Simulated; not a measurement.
# Si3LiHg4N6, r2SCAN: a self-consistent calculation at fixed positions

Program: an electronic-structure code (development build), plane waves with its own PAW datasets. The cell is a known structure type with other elements put in, at an estimated volume. It was generated, and needn't be a real material.

## Input

Lengths are in Å, energies in eV and positions fractional. Keys for the starting density, mixing and convergence are left out.

```yaml
crystal:
  lattice:
    - [-3.68242, 3.68242, 3.68242]
    - [3.68242, -3.68242, 3.68242]
    - [3.68242, 3.68242, -3.68242]
  atoms:
    - { symbol: Si, position: [0.0, 0.5, 0.5] }
    - { symbol: Si, position: [0.5, 0.0, 0.5] }
    - { symbol: Si, position: [0.5, 0.5, 0.0] }
    - { symbol: Li, position: [0.0, 0.0, 0.0] }
    - { symbol: Hg, position: [0.5, 0.5, 0.5] }
    - { symbol: Hg, position: [0.5, 0.0, 0.0] }
    - { symbol: Hg, position: [0.0, 0.0, 0.5] }
    - { symbol: Hg, position: [0.0, 0.5, 0.0] }
    - { symbol: "N", position: [0.0, 0.313, 0.313] }
    - { symbol: "N", position: [0.313, 0.0, 0.313] }
    - { symbol: "N", position: [0.0, 0.687, 0.687] }
    - { symbol: "N", position: [0.687, 0.0, 0.687] }
    - { symbol: "N", position: [0.313, 0.313, 0.0] }
    - { symbol: "N", position: [0.687, 0.687, 0.0] }
kpoints:
  mp_grid: { grid: [4, 4, 4], shift: [0.0, 0.0, 0.0] }
magnetization:
  spin_polarized: false
scf:
  occupations: { method: methfessel_paxton, width: 0.1164 }
  lower_state_search: "off"
hamiltonian:
  pseudopotentials: { kind: paw }
  xc: r2scan
basis:
  ecutwfc: 500
```

## Result

- Free energy: -59722.8424 eV per cell, -4265.9173 eV per atom (its zero depends on the PAW datasets)
- Energy extrapolated to zero smearing: -59722.8418 eV per cell
- Valence electrons: 125
- k-points at the start of the run: 8
- Spin: not polarised

Electrons near each atom are the smooth valence density's integral over a sphere (radii in Å: Si 1.40, Li 1.40, Hg 1.40, N 1.02). The spheres may overlap, only waves up to 11 Å⁻¹ are summed, and the values aren't ionic charges.

| Atom | Electrons |
|---|---|
| Si 1 | 6.93 |
| Si 2 | 6.93 |
| Si 3 | 6.93 |
| Li 4 | 2.86 |
| Hg 5 | 18.40 |
| Hg 6 | 18.40 |
| Hg 7 | 18.40 |
| Hg 8 | 18.40 |
| N 9 | 5.18 |
| N 10 | 5.18 |
| N 11 | 5.18 |
| N 12 | 5.18 |
| N 13 | 5.18 |
| N 14 | 5.18 |

Long-wave Fourier components of the smooth valence density, as its integral over the cell times exp(-iG·r), in electrons:

| h k l | d, Å | Re | Im |
|---|---|---|---|
| 0 0 1 | 5.208 | 2.09 | 0.00 |
| 0 1 0 | 5.208 | 2.09 | 0.00 |
| 0 1 -1 | 5.208 | 2.09 | 0.00 |
| 1 0 0 | 5.208 | 2.09 | 0.00 |
| 1 0 -1 | 5.208 | 2.09 | 0.00 |
| 1 -1 0 | 5.208 | 2.09 | 0.00 |
| 1 1 -1 | 3.682 | -40.4 | 0.00 |
| 1 -1 1 | 3.682 | -40.4 | 0.00 |
| 1 -1 -1 | 3.682 | -40.4 | 0.00 |
| 2 -1 0 | 3.007 | -9.68 | 0.00 |
| 2 -1 -1 | 3.007 | -9.68 | 0.00 |
| 0 1 1 | 3.007 | -9.68 | 0.00 |
| 0 1 -2 | 3.007 | -9.68 | 0.00 |
| 0 2 -1 | 3.007 | -9.68 | 0.00 |

This state isn't known to be the ground state.
